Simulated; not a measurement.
# NiTeO4, HSE06: a self-consistent calculation at fixed positions

Program: an electronic-structure code (development build), plane waves with its own PAW datasets. The cell is a known structure type with other elements put in, at an estimated volume. It was generated, and needn't be a real material.

## Input

Lengths are in Å, energies in eV and positions fractional. Keys for the starting density, mixing and convergence are left out.

```yaml
crystal:
  lattice:
    - [-2.584901, 2.584901, 3.502804]
    - [2.584901, -2.584901, 3.502804]
    - [2.584901, 2.584901, -3.502804]
  atoms:
    - { symbol: Ni, position: [0.0, 0.0, 0.0], spin: 2.0 }
    - { symbol: Te, position: [0.25, 0.75, 0.5] }
    - { symbol: O, position: [0.389, 0.35, 0.503] }
    - { symbol: O, position: [0.65, 0.153, 0.039] }
    - { symbol: O, position: [0.847, 0.886, 0.497] }
    - { symbol: O, position: [0.114, 0.611, 0.961] }
kpoints:
  mp_grid: { grid: [4, 4, 5], shift: [0, 0, 0] }
magnetization:
  spin_polarized: true
scf:
  occupations: { method: fermi_dirac }
hamiltonian:
  pseudopotentials: { kind: paw }
  xc: hse06
basis:
  ecutwfc: 420
```

## Result

- Free energy: -15080.5512 eV per cell, -2513.4252 eV per atom (its zero depends on the PAW datasets)
- Energy extrapolated to zero smearing: -15080.5510 eV per cell
- Valence electrons: 58
- k-points at the start of the run: 42
- Spin: collinear
- Total spin moment of the cell: about 4.0 μB

Electrons near each atom are the smooth valence density's integral over a sphere (radii in Å: Ni 1.38, Te 1.40, O 0.95). The spheres may overlap, only waves up to 11 Å⁻¹ are summed, and the values aren't ionic charges. The spin moments are the program's own, from other spheres that don't overlap.

| Atom | Electrons | Spin moment, μB |
|---|---|---|
| Ni 1 | 17.35 | 1.92 |
| Te 2 | 13.81 | -0.03 |
| O 3 | 5.47 | 0.53 |
| O 4 | 5.47 | 0.53 |
| O 5 | 5.47 | 0.53 |
| O 6 | 5.47 | 0.53 |

Long-wave Fourier components of the smooth valence density, as its integral over the cell times exp(-iG·r), in electrons:

| h k l | d, Å | Re | Im |
|---|---|---|---|
| 1 0 -1 | 4.160 | 14.8 | 9.60 |
| 0 1 0 | 4.160 | 14.8 | 9.60 |
| 0 1 -1 | 4.160 | 14.8 | -9.60 |
| 1 0 0 | 4.160 | 14.8 | -9.60 |
| 1 -1 0 | 3.656 | 3.62 | 0.00 |
| 0 0 1 | 3.656 | 3.62 | 0.00 |
| 1 1 -1 | 3.503 | 5.60 | 0.00 |
| 1 -1 1 | 2.585 | 5.03 | 0.00 |
| 1 -1 -1 | 2.585 | 5.03 | 0.00 |
| 0 2 -1 | 2.529 | 20.2 | -15.2 |
| 1 1 0 | 2.529 | 20.2 | 15.2 |
| 1 1 -2 | 2.529 | 20.2 | 15.2 |
| 2 0 -1 | 2.529 | 20.2 | -15.2 |
| 0 1 1 | 2.196 | 9.05 | -7.94 |

This state isn't known to be the ground state.
